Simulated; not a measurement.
# Rh2O4, PBE +U: a self-consistent calculation at fixed positions

Program: an electronic-structure code (development build), plane waves with its own PAW datasets. The cell is a known structure type with other elements put in, at an estimated volume. It was generated, and needn't be a real material.

## Input

Lengths are in Å, energies in eV and positions fractional. Keys for the starting density, mixing and convergence are left out.

```yaml
crystal:
  lattice:
    - [4.65952068, 0.0, 0.0]
    - [0.0, 4.65952068, 0.0]
    - [0.0, 0.0, 3.06294373]
  atoms:
    - { symbol: Rh, position: [0.0, 0.0, 0.0], spin: 5.0 }
    - { symbol: Rh, position: [0.5, 0.5, 0.5], spin: 5.0 }
    - { symbol: O, position: [0.304, 0.304, 0.0] }
    - { symbol: O, position: [0.696, 0.696, 0.0] }
    - { symbol: O, position: [0.804, 0.196, 0.5] }
    - { symbol: O, position: [0.196, 0.804, 0.5] }
kpoints:
  mp_grid: { grid: [4, 4, 6], shift: [0.5, 0.5, 0.0] }
magnetization:
  spin_polarized: true
scf:
  occupations: { method: fermi_dirac, width: 0.0113 }
hamiltonian:
  pseudopotentials: { kind: paw }
  xc: pbe
  hubbard:
    projectors: all-electron-ortho-atomic
    sites: [{ species: Rh, l: d, u_eff: 2.67 }]
basis:
  ecutwfc: 420
```

## Result

- Free energy: -15066.3770 eV per cell, -2511.0628 eV per atom (its zero depends on the PAW datasets)
- Energy extrapolated to zero smearing: -15066.3760 eV per cell
- Valence electrons: 58
- k-points at the start of the run: 12
- Spin: collinear
- Total spin moment of the cell: about 1.7 μB

Electrons near each atom are the smooth valence density's integral over a sphere (radii in Å: Rh 1.40, O 0.95). The spheres may overlap, only waves up to 11 Å⁻¹ are summed, and the values aren't ionic charges. The spin moments are the program's own, from other spheres that don't overlap.

| Atom | Electrons | Spin moment, μB |
|---|---|---|
| Rh 1 | 16.71 | 0.33 |
| Rh 2 | 16.71 | 0.33 |
| O 3 | 5.64 | 0.20 |
| O 4 | 5.64 | 0.20 |
| O 5 | 5.64 | 0.20 |
| O 6 | 5.64 | 0.20 |

Long-wave Fourier components of the smooth valence density, as its integral over the cell times exp(-iG·r), in electrons:

| h k l | d, Å | Re | Im |
|---|---|---|---|
| 1 1 0 | 3.295 | 24.5 | 0.00 |
| 1 -1 0 | 3.295 | 24.5 | 0.00 |
| 0 1 1 | 2.559 | 13.0 | 0.00 |
| 0 1 -1 | 2.559 | 13.0 | 0.00 |
| 1 0 1 | 2.559 | 13.0 | 0.00 |
| 1 0 -1 | 2.559 | 13.0 | 0.00 |
| 0 2 0 | 2.330 | 5.38 | 0.00 |
| 2 0 0 | 2.330 | 5.38 | 0.00 |
| 1 1 1 | 2.243 | -12.1 | 0.00 |
| 1 1 -1 | 2.243 | -12.1 | 0.00 |
| 1 -1 1 | 2.243 | 12.1 | 0.00 |
| 1 -1 -1 | 2.243 | 12.1 | 0.00 |
| 1 2 0 | 2.084 | 7.47 | 0.00 |
| 1 -2 0 | 2.084 | -7.47 | 0.00 |

This state isn't known to be the ground state.
